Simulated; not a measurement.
# Cd2Ti2S6, PBE: a self-consistent calculation at fixed positions

Program: an electronic-structure code (development build), plane waves with its own PAW datasets. The cell is a known structure type with other elements put in, at an estimated volume. It was generated, and needn't be a real material.

## Input

Lengths are in Å, energies in eV and positions fractional. Keys for the starting density, mixing and convergence are left out.

```yaml
crystal:
  lattice:
    - [2.858835, -2.107719, -5.252413]
    - [0.0, 3.551815, -5.252413]
    - [4.172572, 2.107719, 5.252413]
  atoms:
    - { symbol: Cd, position: [0.342, 0.342, 0.026] }
    - { symbol: Cd, position: [0.658, 0.658, 0.974] }
    - { symbol: Ti, position: [0.156, 0.156, 0.468] }
    - { symbol: Ti, position: [0.844, 0.844, 0.532] }
    - { symbol: S, position: [0.54, 0.97, 0.77] }
    - { symbol: S, position: [0.26, 0.54, 0.77] }
    - { symbol: S, position: [0.97, 0.26, 0.77] }
    - { symbol: S, position: [0.46, 0.03, 0.23] }
    - { symbol: S, position: [0.74, 0.46, 0.23] }
    - { symbol: S, position: [0.03, 0.74, 0.23] }
kpoints:
  mp_grid: { grid: [4, 4, 3], shift: [0.5, 0.5, 0.0] }
magnetization:
  spin_polarized: false
scf:
  occupations: { method: fermi_dirac }
  lower_state_search: "off"
hamiltonian:
  pseudopotentials: { kind: paw }
  xc: pbe
basis:
  ecutwfc: 420
```

## Result

- Free energy: -26925.4152 eV per cell, -2692.5415 eV per atom (its zero depends on the PAW datasets)
- Energy extrapolated to zero smearing: -26925.3688 eV per cell
- Valence electrons: 100
- k-points at the start of the run: 24
- Spin: not polarised

Electrons near each atom are the smooth valence density's integral over a sphere (radii in Å: Cd 1.40, Ti 1.40, S 1.32). The spheres may overlap, only waves up to 11 Å⁻¹ are summed, and the values aren't ionic charges.

| Atom | Electrons |
|---|---|
| Cd 1 | 19.10 |
| Cd 2 | 19.10 |
| Ti 3 | 10.54 |
| Ti 4 | 10.54 |
| S 5 | 5.38 |
| S 6 | 5.38 |
| S 7 | 5.38 |
| S 8 | 5.38 |
| S 9 | 5.38 |
| S 10 | 5.38 |

Long-wave Fourier components of the smooth valence density, as its integral over the cell times exp(-iG·r), in electrons:

| h k l | d, Å | Re | Im |
|---|---|---|---|
| 0 0 1 | 6.003 | 18.8 | 0.00 |
| 1 0 0 | 5.252 | -8.40 | 0.00 |
| 0 1 0 | 5.252 | -8.40 | 0.00 |
| 1 1 -1 | 5.252 | -8.40 | 0.00 |
| 1 0 -1 | 4.688 | -25.3 | 0.00 |
| 1 1 0 | 4.688 | -25.3 | 0.00 |
| 0 1 -1 | 4.688 | -25.3 | 0.00 |
| 0 1 1 | 3.482 | -27.3 | 0.00 |
| 1 0 1 | 3.482 | -27.3 | 0.00 |
| 1 1 -2 | 3.482 | -27.3 | 0.00 |
| 1 -1 0 | 3.170 | 35.0 | 0.00 |
| 2 1 -1 | 3.170 | 35.0 | 0.00 |
| 1 2 -1 | 3.170 | 35.0 | 0.00 |
| 1 0 -2 | 3.012 | -4.41 | 0.00 |

This state isn't known to be the ground state.
